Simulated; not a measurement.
# F12Zr2V2, PBE +U: a self-consistent calculation at fixed positions

Program: an electronic-structure code (development build), plane waves with its own PAW datasets. The cell matches entry 1532182 of the Crystallography Open Database, at 0.990 times its volume per atom.

## Input

Lengths are in Å, energies in eV and positions fractional. Keys for the starting density, mixing and convergence are left out.

```yaml
crystal:
  lattice:
    - [0.0, 4.04736556, 4.04736556]
    - [4.04736556, 0.0, 4.04736556]
    - [8.09473111, 8.09473111, 0.0]
  atoms:
    - { symbol: F, position: [0.24575, 0.75425, 0.122875] }
    - { symbol: F, position: [0.24575, 0.75425, 0.622875] }
    - { symbol: F, position: [0.24575, 0.75425, 0.377125] }
    - { symbol: F, position: [0.24575, 0.75425, 0.877125] }
    - { symbol: F, position: [0.75425, 0.24575, 0.377125] }
    - { symbol: F, position: [0.75425, 0.24575, 0.877125] }
    - { symbol: F, position: [0.75425, 0.24575, 0.122875] }
    - { symbol: F, position: [0.75425, 0.24575, 0.622875] }
    - { symbol: F, position: [0.24575, 0.24575, 0.377125] }
    - { symbol: F, position: [0.24575, 0.24575, 0.877125] }
    - { symbol: F, position: [0.75425, 0.75425, 0.122875] }
    - { symbol: F, position: [0.75425, 0.75425, 0.622875] }
    - { symbol: Zr, position: [0.0, 0.0, 0.0] }
    - { symbol: Zr, position: [0.0, 0.0, 0.5] }
    - { symbol: V, position: [0.5, 0.5, 0.25], spin: 2.0 }
    - { symbol: V, position: [0.5, 0.5, 0.75], spin: -2.0 }
kpoints:
  mp_grid: { grid: [4, 4, 2], shift: [0.0, 0.0, 0.0] }
magnetization:
  spin_polarized: true
scf:
  occupations: { method: cold, width: 0.05 }
hamiltonian:
  pseudopotentials: { kind: paw }
  xc: pbe
  hubbard:
    projectors: all-electron-ortho-atomic
    sites: [{ species: V, l: d, u_eff: 3.82 }]
basis:
  ecutwfc: 420
```

## Result

- Free energy: -23910.1294 eV per cell, -1494.3831 eV per atom (its zero depends on the PAW datasets)
- Energy extrapolated to zero smearing: -23910.1294 eV per cell
- Valence electrons: 134
- k-points at the start of the run: 20 (the crystal's symmetry wasn't imposed)
- Spin: collinear
- Total spin moment of the cell: about 0.0 μB

Electrons near each atom are the smooth valence density's integral over a sphere (radii in Å: F 0.96, Zr 1.40, V 1.40). The spheres may overlap, only waves up to 11 Å⁻¹ are summed, and the values aren't ionic charges. The spin moments are the program's own, from other spheres that don't overlap.

| Atom | Electrons | Spin moment, μB |
|---|---|---|
| F 1 | 6.77 | 0.00 |
| F 2 | 6.77 | 0.00 |
| F 3 | 6.77 | 0.00 |
| F 4 | 6.77 | 0.00 |
| F 5 | 6.77 | 0.00 |
| F 6 | 6.77 | 0.00 |
| F 7 | 6.77 | 0.00 |
| F 8 | 6.77 | 0.00 |
| F 9 | 6.77 | 0.00 |
| F 10 | 6.77 | 0.00 |
| F 11 | 6.77 | 0.00 |
| F 12 | 6.77 | 0.00 |
| Zr 13 | 10.64 | 0.00 |
| Zr 14 | 10.64 | 0.00 |
| V 15 | 12.26 | 2.24 |
| V 16 | 12.26 | -2.24 |

Long-wave Fourier components of the smooth valence density, as its integral over the cell times exp(-iG·r), in electrons:

| h k l | d, Å | Re | Im |
|---|---|---|---|
| 0 1 0 | 4.673 | -2.10 | 0.00 |
| 1 0 0 | 4.673 | -2.10 | 0.00 |
| 1 1 2 | 4.673 | -2.10 | 0.00 |
| 0 0 2 | 4.673 | -2.10 | 0.00 |
| 1 1 0 | 4.047 | 59.4 | 0.00 |
| 0 1 2 | 4.047 | 59.4 | 0.00 |
| 1 0 2 | 4.047 | 59.4 | 0.00 |
| 1 -1 0 | 2.862 | 5.81 | 0.00 |
| 1 2 2 | 2.862 | 5.81 | 0.00 |
| 2 1 2 | 2.862 | 5.81 | 0.00 |
| 0 1 -2 | 2.862 | 5.81 | 0.00 |
| 1 0 -2 | 2.862 | 5.81 | 0.00 |
| 1 1 4 | 2.862 | 5.81 | 0.00 |
| 2 2 2 | 2.441 | -5.80 | 0.00 |

This state isn't known to be the ground state.
